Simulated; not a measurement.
# Cl8PdGa2Sn8Ru2Li2, a composed functional: a self-consistent calculation at fixed positions

Program: an electronic-structure code (development build), plane waves with its own PAW datasets. The cell is a stack of two films. It was generated, and needn't be a real material.

## Input

Lengths are in Å, energies in eV and positions fractional. Keys for the starting density, mixing and convergence are left out.

```yaml
crystal:
  lattice:
    - [7.254528, 0.00137, 0.002808]
    - [3.030545, 6.223636, 0.00304]
    - [0.004965, 0.003849, 12.839662]
  atoms:
    - { symbol: Cl, position: [0.108117, 0.793189, 0.449571] }
    - { symbol: Cl, position: [0.806561, 0.540903, 0.054722] }
    - { symbol: Cl, position: [0.379548, 0.986332, 0.051259] }
    - { symbol: Cl, position: [0.591004, 0.26665, 0.438798] }
    - { symbol: Cl, position: [0.115852, 0.310674, 0.34761] }
    - { symbol: Cl, position: [0.35048, 0.470207, 0.126336] }
    - { symbol: Pd, position: [0.75604, 0.920475, 0.526703] }
    - { symbol: Cl, position: [0.88893, 0.013208, 0.156158] }
    - { symbol: Cl, position: [0.544128, 0.784494, 0.303293] }
    - { symbol: Ga, position: [0.97472, 0.097888, 0.339228] }
    - { symbol: Ga, position: [0.550581, 0.682012, 0.124537] }
    - { symbol: Sn, position: [0.924468, 0.23145, 0.843766] }
    - { symbol: Sn, position: [0.673624, 0.203709, 0.620895] }
    - { symbol: Sn, position: [0.748293, 0.653022, 0.696625] }
    - { symbol: Sn, position: [0.983899, 0.750779, 0.941017] }
    - { symbol: Sn, position: [0.294424, 0.352928, 0.732845] }
    - { symbol: Sn, position: [0.522239, 0.468206, 0.972436] }
    - { symbol: Sn, position: [0.057576, 0.165458, 0.619256] }
    - { symbol: Sn, position: [0.376084, 0.819026, 0.834775] }
    - { symbol: Ru, position: [0.016523, 0.883439, 0.708601] }
    - { symbol: Ru, position: [0.253, 0.210607, 0.942771] }
    - { symbol: Li, position: [0.387177, 0.708158, 0.619489] }
    - { symbol: Li, position: [0.619886, 0.030731, 0.839671] }
kpoints:
  mp_grid: { grid: [3, 3, 2], shift: [0.5, 0.0, 0.0] }
magnetization:
  spin_polarized: false
scf:
  occupations: { method: fermi_dirac }
  lower_state_search: "off"
hamiltonian:
  pseudopotentials: { kind: paw }
  xc: { exchange: r2scan, correlation: pbesol }
basis:
  ecutwfc: 500
```

## Result

- Free energy: -83867.1462 eV per cell, -3646.3977 eV per atom (its zero depends on the PAW datasets)
- Energy extrapolated to zero smearing: -83867.0096 eV per cell
- Valence electrons: 250
- k-points at the start of the run: 10
- Spin: not polarised

Electrons near each atom are the smooth valence density's integral over a sphere (radii in Å: Cl 1.28, Pd 1.40, Ga 1.40, Sn 1.40, Ru 1.40, Li 1.40). The spheres may overlap, only waves up to 11 Å⁻¹ are summed, and the values aren't ionic charges.

| Atom | Electrons |
|---|---|
| Cl 1 | 6.24 |
| Cl 2 | 6.58 |
| Cl 3 | 6.78 |
| Cl 4 | 6.30 |
| Cl 5 | 6.25 |
| Cl 6 | 6.30 |
| Pd 7 | 17.61 |
| Cl 8 | 6.15 |
| Cl 9 | 6.17 |
| Ga 10 | 11.85 |
| Ga 11 | 12.82 |
| Sn 12 | 12.27 |
| Sn 13 | 12.78 |
| Sn 14 | 12.18 |
| Sn 15 | 12.03 |
| Sn 16 | 12.18 |
| Sn 17 | 12.40 |
| Sn 18 | 12.46 |
| Sn 19 | 12.27 |
| Ru 20 | 15.18 |
| Ru 21 | 15.46 |
| Li 22 | 2.64 |
| Li 23 | 2.75 |

Long-wave Fourier components of the smooth valence density, as its integral over the cell times exp(-iG·r), in electrons:

| h k l | d, Å | Re | Im |
|---|---|---|---|
| 0 0 1 | 12.840 | 11.9 | 51.4 |
| 1 0 0 | 6.522 | 12.9 | 10.6 |
| 0 0 2 | 6.420 | 6.70 | -6.37 |
| 0 1 0 | 6.223 | 25.3 | -3.20 |
| 1 1 0 | 6.003 | 18.2 | -6.06 |
| 1 0 1 | 5.816 | -19.0 | -13.5 |
| 1 0 -1 | 5.814 | -26.6 | -42.3 |
| 0 1 1 | 5.601 | -25.2 | 15.8 |
| 0 1 -1 | 5.599 | -38.2 | 2.85 |
| 1 1 1 | 5.440 | -18.8 | -26.9 |
| 1 1 -1 | 5.436 | 1.08 | -22.6 |
| 1 0 2 | 4.576 | 11.3 | 23.7 |
| 1 0 -2 | 4.574 | -38.6 | -5.74 |
| 0 1 2 | 4.470 | 12.8 | 3.48 |

This state isn't known to be the ground state.
